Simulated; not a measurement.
# ZnWO6Sr2, PBE: a self-consistent calculation at fixed positions

Program: an electronic-structure code (development build), plane waves with its own PAW datasets. The cell is a slab in vacuum. It was generated, and needn't be a real material.

## Input

Lengths are in Å, energies in eV and positions fractional. Keys for the starting density, mixing and convergence are left out.

```yaml
crystal:
  lattice:
    - [5.342829, 0.0, 0.0]
    - [2.848927, -4.831888, 0.0]
    - [0.0, 0.0, 18.79026353]
  atoms:
    - { symbol: Zn, position: [0.623584, 0.650836, 0.47058671] }
    - { symbol: W, position: [0.278431, 0.299311, 0.59164049] }
    - { symbol: O, position: [0.356888, 0.747039, 0.41955489] }
    - { symbol: O, position: [0.73392, 0.361337, 0.41772802] }
    - { symbol: O, position: [0.887925, 0.508576, 0.52439725] }
    - { symbol: O, position: [0.440201, 0.985376, 0.51984725] }
    - { symbol: O, position: [0.467951, 0.492496, 0.52881116] }
    - { symbol: O, position: [0.777573, 0.80284, 0.41958928] }
    - { symbol: Sr, position: [0.286846, 0.284896, 0.40835952] }
    - { symbol: Sr, position: [0.934115, 0.98838, 0.52967814] }
kpoints:
  mp_grid: { grid: [4, 4, 1], shift: [0.5, 0.5, 0.0] }
magnetization:
  spin_polarized: false
scf:
  occupations: { method: fermi_dirac }
hamiltonian:
  pseudopotentials: { kind: paw }
  xc: pbe
basis:
  ecutwfc: 420
```

## Result

- Free energy: -24184.8079 eV per cell, -2418.4808 eV per atom (its zero depends on the PAW datasets)
- Energy extrapolated to zero smearing: -24184.6231 eV per cell
- Valence electrons: 82
- k-points at the start of the run: 8
- Spin: not polarised

Electrons near each atom are the smooth valence density's integral over a sphere (radii in Å: Zn 1.40, W 1.40, O 0.95, Sr 1.40). The spheres may overlap, only waves up to 11 Å⁻¹ are summed, and the values aren't ionic charges.

| Atom | Electrons |
|---|---|
| Zn 1 | 15.81 |
| W 2 | 12.11 |
| O 3 | 5.69 |
| O 4 | 5.58 |
| O 5 | 5.77 |
| O 6 | 5.67 |
| O 7 | 5.58 |
| O 8 | 5.60 |
| Sr 9 | 8.00 |
| Sr 10 | 8.06 |

Long-wave Fourier components of the smooth valence density, as its integral over the cell times exp(-iG·r), in electrons:

| h k l | d, Å | Re | Im |
|---|---|---|---|
| 0 0 1 | 18.790 | -74.2 | -4.25 |
| 0 0 2 | 9.395 | 53.9 | 7.18 |
| 0 0 3 | 6.263 | -28.8 | -7.56 |
| 0 1 0 | 4.832 | -10.8 | -1.05 |
| 1 1 0 | 4.748 | -10.6 | -6.88 |
| 0 0 4 | 4.698 | 6.80 | 4.82 |
| 0 1 1 | 4.680 | 16.0 | 0.40 |
| 0 1 -1 | 4.680 | 3.45 | -1.95 |
| 1 1 1 | 4.603 | 3.99 | 4.89 |
| 1 1 -1 | 4.603 | 13.2 | 10.1 |
| 1 0 0 | 4.602 | -13.4 | 0.20 |
| 1 0 1 | 4.470 | 18.0 | 0.80 |
| 1 0 -1 | 4.470 | 6.47 | -4.47 |
| 0 1 2 | 4.297 | -17.5 | 2.95 |

This state isn't known to be the ground state.
